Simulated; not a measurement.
# Rb3Br6Sc, a composed functional: a self-consistent calculation at fixed positions

Program: an electronic-structure code (development build), plane waves with its own PAW datasets. The cell is a known structure type with other elements put in, at an estimated volume. It was generated, and needn't be a real material.

## Input

Lengths are in Å, energies in eV and positions fractional. Keys for the starting density, mixing and convergence are left out.

```yaml
crystal:
  lattice:
    - [0.0, 5.609851, 5.609851]
    - [5.609851, 0.0, 5.609851]
    - [5.609851, 5.609851, 0.0]
  atoms:
    - { symbol: Rb, position: [0.25, 0.25, 0.25] }
    - { symbol: Rb, position: [0.75, 0.75, 0.75] }
    - { symbol: Rb, position: [0.5, 0.5, 0.5] }
    - { symbol: Br, position: [0.238, 0.762, 0.762] }
    - { symbol: Br, position: [0.762, 0.238, 0.762] }
    - { symbol: Br, position: [0.762, 0.238, 0.238] }
    - { symbol: Br, position: [0.238, 0.762, 0.238] }
    - { symbol: Br, position: [0.762, 0.762, 0.238] }
    - { symbol: Br, position: [0.238, 0.238, 0.762] }
    - { symbol: Sc, position: [0.0, 0.0, 0.0] }
kpoints:
  mp_grid: { grid: [3, 3, 3], shift: [0.0, 0.0, 0.0] }
magnetization:
  spin_polarized: false
scf:
  occupations: { method: fermi_dirac }
  lower_state_search: "off"
hamiltonian:
  pseudopotentials: { kind: paw }
  xc: { exchange: { rpbe: 0.54, pbe: 0.46 }, correlation: vwn5 }
basis:
  ecutwfc: 420
```

## Result

- Free energy: -29078.8189 eV per cell, -2907.8819 eV per atom (its zero depends on the PAW datasets)
- Energy extrapolated to zero smearing: -29078.8189 eV per cell
- Valence electrons: 80
- k-points at the start of the run: 4
- Spin: not polarised

Electrons near each atom are the smooth valence density's integral over a sphere (radii in Å: Rb 1.40, Br 1.40, Sc 1.40). The spheres may overlap, only waves up to 11 Å⁻¹ are summed, and the values aren't ionic charges.

| Atom | Electrons |
|---|---|
| Rb 1 | 7.43 |
| Rb 2 | 7.43 |
| Rb 3 | 7.62 |
| Br 4 | 6.18 |
| Br 5 | 6.18 |
| Br 6 | 6.18 |
| Br 7 | 6.18 |
| Br 8 | 6.18 |
| Br 9 | 6.18 |
| Sc 10 | 9.44 |

Long-wave Fourier components of the smooth valence density, as its integral over the cell times exp(-iG·r), in electrons:

| h k l | d, Å | Re | Im |
|---|---|---|---|
| 0 0 1 | 6.478 | 4.64 | 0.00 |
| 0 1 0 | 6.478 | 4.64 | 0.00 |
| 1 0 0 | 6.478 | 4.64 | 0.00 |
| 1 1 1 | 6.478 | 4.64 | 0.00 |
| 0 1 1 | 5.610 | 13.4 | 0.00 |
| 1 0 1 | 5.610 | 13.4 | 0.00 |
| 1 1 0 | 5.610 | 13.4 | 0.00 |
| 0 1 -1 | 3.967 | 15.6 | 0.00 |
| 1 0 -1 | 3.967 | 15.6 | 0.00 |
| 1 1 2 | 3.967 | 15.6 | 0.00 |
| 1 2 1 | 3.967 | 15.6 | 0.00 |
| 1 -1 0 | 3.967 | 15.6 | 0.00 |
| 2 1 1 | 3.967 | 15.6 | 0.00 |
| 0 1 2 | 3.383 | 1.45 | 0.00 |

This state isn't known to be the ground state.
